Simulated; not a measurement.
# LaBi, LDA: a self-consistent calculation at fixed positions

Program: an electronic-structure code (development build), plane waves with its own PAW datasets. The cell is a known structure type with other elements put in, at an estimated volume. It was generated, and needn't be a real material.

## Input

Lengths are in Å, energies in eV and positions fractional. Keys for the starting density, mixing and convergence are left out.

```yaml
crystal:
  lattice:
    - [0.0, 3.051173, 3.051173]
    - [3.051173, 0.0, 3.051173]
    - [3.051173, 3.051173, 0.0]
  atoms:
    - { symbol: La, position: [0.0, 0.0, 0.0] }
    - { symbol: Bi, position: [0.5, 0.5, 0.5] }
kpoints:
  mp_grid: { grid: [5, 5, 5], shift: [0.0, 0.0, 0.0] }
magnetization:
  spin_polarized: false
scf:
  occupations: { method: gaussian, width: 0.1627 }
  lower_state_search: "off"
hamiltonian:
  pseudopotentials: { kind: paw }
  xc: lda
basis:
  ecutwfc: 420
```

## Result

- Free energy: -18163.6334 eV per cell, -9081.8167 eV per atom (its zero depends on the PAW datasets)
- Energy extrapolated to zero smearing: -18163.6292 eV per cell
- Valence electrons: 26
- k-points at the start of the run: 10
- Spin: not polarised

Electrons near each atom are the smooth valence density's integral over a sphere (radii in Å: La 1.40, Bi 1.40). The spheres may overlap, only waves up to 11 Å⁻¹ are summed, and the values aren't ionic charges.

| Atom | Electrons |
|---|---|
| La 1 | 8.39 |
| Bi 2 | 13.26 |

Long-wave Fourier components of the smooth valence density, as its integral over the cell times exp(-iG·r), in electrons:

| h k l | d, Å | Re | Im |
|---|---|---|---|
| 0 0 1 | 3.523 | -4.19 | 0.00 |
| 0 1 0 | 3.523 | -4.19 | 0.00 |
| 1 0 0 | 3.523 | -4.19 | 0.00 |
| 1 1 1 | 3.523 | -4.19 | 0.00 |
| 0 1 1 | 3.051 | 12.2 | 0.00 |
| 1 0 1 | 3.051 | 12.2 | 0.00 |
| 1 1 0 | 3.051 | 12.2 | 0.00 |
| 0 1 -1 | 2.158 | 6.80 | 0.00 |
| 1 0 -1 | 2.158 | 6.80 | 0.00 |
| 1 1 2 | 2.158 | 6.80 | 0.00 |
| 1 2 1 | 2.158 | 6.80 | 0.00 |
| 1 -1 0 | 2.158 | 6.80 | 0.00 |
| 2 1 1 | 2.158 | 6.80 | 0.00 |
| 0 1 2 | 1.840 | -2.59 | 0.00 |

This state isn't known to be the ground state.
